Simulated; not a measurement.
# La6Mg5HfTl6, a composed functional: a self-consistent calculation at fixed positions

Program: an electronic-structure code (development build), plane waves with its own PAW datasets. The cell is a crystal's, with a point defect. It was generated, and needn't be a real material.

## Input

Lengths are in Å, energies in eV and positions fractional. Keys for the starting density, mixing and convergence are left out.

```yaml
crystal:
  lattice:
    - [7.923332, 0.082878, -0.005236]
    - [-3.889891, 6.741234, 0.001599]
    - [-0.006404, -0.001439, 9.734311]
  atoms:
    - { symbol: La, position: [0.404727, 0.980999, 0.005373] }
    - { symbol: La, position: [0.43232, 0.037643, 0.498538] }
    - { symbol: La, position: [0.584948, 0.59192, 0.988787] }
    - { symbol: La, position: [0.595415, 0.587662, 0.50475] }
    - { symbol: La, position: [0.982928, 0.39977, 0.988383] }
    - { symbol: La, position: [0.003806, 0.426693, 0.489057] }
    - { symbol: Mg, position: [0.744153, 0.982301, 0.246664] }
    - { symbol: Mg, position: [0.734711, 0.010403, 0.754535] }
    - { symbol: Mg, position: [0.238322, 0.230435, 0.244194] }
    - { symbol: Mg, position: [0.227279, 0.222029, 0.748201] }
    - { symbol: Mg, position: [0.993716, 0.752635, 0.241] }
    - { symbol: Hf, position: [0.028567, 0.775531, 0.764362] }
    - { symbol: Tl, position: [0.984402, 0.032414, 0.980906] }
    - { symbol: Tl, position: [0.011017, 0.023983, 0.492147] }
    - { symbol: Tl, position: [0.655434, 0.325858, 0.261969] }
    - { symbol: Tl, position: [0.673222, 0.323086, 0.748753] }
    - { symbol: Tl, position: [0.342116, 0.660027, 0.247319] }
    - { symbol: Tl, position: [0.323717, 0.694183, 0.762493] }
kpoints:
  mp_grid: { grid: [3, 3, 2], shift: [0.5, 0.0, 0.5] }
magnetization:
  spin_polarized: false
scf:
  occupations: { method: fermi_dirac }
  lower_state_search: "off"
hamiltonian:
  pseudopotentials: { kind: paw }
  xc: { exchange: r2scan, correlation: pbe }
basis:
  ecutwfc: 500
```

## Result

- Free energy: -131692.2126 eV per cell, -7316.2340 eV per atom (its zero depends on the PAW datasets)
- Energy extrapolated to zero smearing: -131692.0243 eV per cell
- Valence electrons: 220
- k-points at the start of the run: 9
- Spin: not polarised

Electrons near each atom are the smooth valence density's integral over a sphere (radii in Å: La 1.40, Mg 1.40, Hf 1.40, Tl 1.40). The spheres may overlap, only waves up to 11 Å⁻¹ are summed, and the values aren't ionic charges.

| Atom | Electrons |
|---|---|
| La 1 | 8.17 |
| La 2 | 8.17 |
| La 3 | 8.13 |
| La 4 | 8.13 |
| La 5 | 8.21 |
| La 6 | 8.14 |
| Mg 7 | 8.84 |
| Mg 8 | 8.94 |
| Mg 9 | 8.84 |
| Mg 10 | 8.88 |
| Mg 11 | 8.79 |
| Hf 12 | 23.77 |
| Tl 13 | 11.53 |
| Tl 14 | 11.43 |
| Tl 15 | 11.48 |
| Tl 16 | 11.51 |
| Tl 17 | 11.44 |
| Tl 18 | 11.56 |

Long-wave Fourier components of the smooth valence density, as its integral over the cell times exp(-iG·r), in electrons:

| h k l | d, Å | Re | Im |
|---|---|---|---|
| 0 0 1 | 9.734 | 3.55 | 16.7 |
| 1 0 0 | 6.904 | 20.3 | -2.11 |
| 0 1 0 | 6.782 | 14.4 | 10.2 |
| 1 -1 0 | 6.779 | 2.38 | -12.8 |
| 1 0 -1 | 5.635 | -0.65 | -16.7 |
| 1 0 1 | 5.628 | 6.29 | 15.5 |
| 1 -1 -1 | 5.565 | -15.8 | 9.24 |
| 0 1 -1 | 5.565 | 14.7 | -0.65 |
| 0 1 1 | 5.564 | -11.5 | 11.3 |
| 1 -1 1 | 5.560 | 13.3 | -1.37 |
| 0 0 2 | 4.867 | -41.8 | 10.6 |
| 1 0 -2 | 3.981 | 0.05 | -1.27 |
| 1 0 2 | 3.976 | -1.56 | 10.5 |
| 1 1 0 | 3.963 | 28.5 | 14.0 |

This state isn't known to be the ground state.
